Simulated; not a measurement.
# Dy2S2, PBEsol +U: a self-consistent calculation at fixed positions

Program: an electronic-structure code (development build), plane waves with its own PAW datasets. The cell is a known structure type with other elements put in, at an estimated volume. It was generated, and needn't be a real material.

## Input

Lengths are in Å, energies in eV and positions fractional. Keys for the starting density, mixing and convergence are left out.

```yaml
crystal:
  lattice:
    - [2.8947285, 2.8947285, 0.0]
    - [-2.8947285, 2.8947285, 0.0]
    - [0.0, 0.0, 5.78945701]
  atoms:
    - { symbol: Dy, position: [0.0, 0.0, 0.0], spin: 4.0 }
    - { symbol: Dy, position: [0.5, 0.5, 0.5], spin: -4.0 }
    - { symbol: S, position: [0.0, 0.0, 0.5] }
    - { symbol: S, position: [0.5, 0.5, 0.0] }
kpoints:
  mp_grid: { grid: [5, 5, 3], shift: [0.5, 0.5, 0.0] }
magnetization:
  spin_polarized: true
scf:
  occupations: { method: fermi_dirac }
hamiltonian:
  pseudopotentials: { kind: paw }
  xc: pbesol
  hubbard:
    projectors: all-electron-ortho-atomic
    sites: [{ species: Dy, l: f, u_eff: 2.66 }]
basis:
  ecutwfc: 420
```

## Result

- Free energy: -22770.1378 eV per cell, -5692.5345 eV per atom (its zero depends on the PAW datasets)
- Energy extrapolated to zero smearing: -22770.0738 eV per cell
- Valence electrons: 52
- k-points at the start of the run: 38 (the crystal's symmetry wasn't imposed)
- Spin: collinear
- Total spin moment of the cell: about 0.0 μB

Electrons near each atom are the smooth valence density's integral over a sphere (radii in Å: Dy 1.40, S 1.32). The spheres may overlap, only waves up to 11 Å⁻¹ are summed, and the values aren't ionic charges. The spin moments are the program's own, from other spheres that don't overlap.

| Atom | Electrons | Spin moment, μB |
|---|---|---|
| Dy 1 | 17.82 | 4.39 |
| Dy 2 | 17.82 | -4.39 |
| S 3 | 5.36 | 0.00 |
| S 4 | 5.36 | 0.00 |

Long-wave Fourier components of the smooth valence density, as its integral over the cell times exp(-iG·r), in electrons:

| h k l | d, Å | Re | Im |
|---|---|---|---|
| 0 1 1 | 3.342 | 20.9 | 0.00 |
| 0 1 -1 | 3.342 | 20.9 | 0.00 |
| 1 0 1 | 3.342 | 20.9 | 0.00 |
| 1 0 -1 | 3.342 | 20.9 | 0.00 |
| 0 0 2 | 2.895 | 29.7 | 0.00 |
| 1 1 0 | 2.895 | 29.7 | 0.00 |
| 1 -1 0 | 2.895 | 29.7 | 0.00 |
| 1 1 2 | 2.047 | 19.6 | 0.00 |
| 1 1 -2 | 2.047 | 19.6 | 0.00 |
| 1 -1 2 | 2.047 | 19.6 | 0.00 |
| 1 -1 -2 | 2.047 | 19.7 | 0.00 |
| 0 2 0 | 2.047 | 19.7 | 0.00 |
| 2 0 0 | 2.047 | 19.7 | 0.00 |
| 0 1 3 | 1.746 | 13.9 | 0.00 |

This state isn't known to be the ground state. An open f shell has many self-consistent states, and a run often ends in a higher one.
